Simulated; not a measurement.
# O2, PBE: a self-consistent calculation at fixed positions

Program: an electronic-structure code (development build), plane waves with its own PAW datasets. The system is an isolated atom, molecule or cluster in a periodic box.

## Input

Lengths are in Å, energies in eV and positions fractional. Keys for the starting density, mixing and convergence are left out.

```yaml
crystal:
  lattice:
    - [6.302096, 0.0, 0.0]
    - [0.0, 9.77885, 0.0]
    - [0.0, 0.0, 6.843992]
  atoms:
    - { symbol: O, position: [0.042529, 0.242194, 0.403648] }
    - { symbol: O, position: [0.123544, 0.220443, 0.547554] }
kpoints:
  mp_grid: { grid: [1, 1, 1], shift: [0.0, 0.0, 0.0] }
magnetization:
  spin_polarized: false
scf:
  occupations: { method: fermi_dirac }
  lower_state_search: "off"
hamiltonian:
  pseudopotentials: { kind: paw }
  xc: pbe
basis:
  ecutwfc: 420
```

## Result

- Free energy: -1128.7380 eV per cell, -564.3690 eV per atom (its zero depends on the PAW datasets)
- Energy extrapolated to zero smearing: -1128.5994 eV per cell
- Valence electrons: 12
- k-points at the start of the run: 1
- Spin: not polarised

Electrons near each atom are the smooth valence density's integral over a sphere (radii in Å: O 0.95). The spheres may overlap, only waves up to 11 Å⁻¹ are summed, and the values aren't ionic charges.

| Atom | Electrons |
|---|---|
| O 1 | 6.18 |
| O 2 | 6.18 |

Long-wave Fourier components of the smooth valence density, as its integral over the cell times exp(-iG·r), in electrons:

| h k l | d, Å | Re | Im |
|---|---|---|---|
| 0 1 0 | 9.779 | 1.35 | -11.5 |
| 0 0 1 | 6.844 | -9.88 | -1.53 |
| 1 0 0 | 6.302 | 9.24 | -5.31 |
| 0 1 1 | 5.607 | -2.67 | 9.61 |
| 0 1 -1 | 5.607 | 0.33 | 9.30 |
| 1 1 0 | 5.297 | -4.12 | -9.63 |
| 1 -1 0 | 5.297 | 6.02 | 8.10 |
| 0 2 0 | 4.889 | -10.1 | -2.41 |
| 1 0 1 | 4.636 | -7.20 | 2.78 |
| 1 0 -1 | 4.636 | -7.88 | 6.31 |
| 1 1 1 | 4.189 | 1.97 | 7.67 |
| 1 1 -1 | 4.189 | 5.08 | 8.15 |
| 1 -1 1 | 4.189 | -3.26 | -6.18 |
| 1 -1 -1 | 4.189 | -7.03 | -6.93 |

This state isn't known to be the ground state.
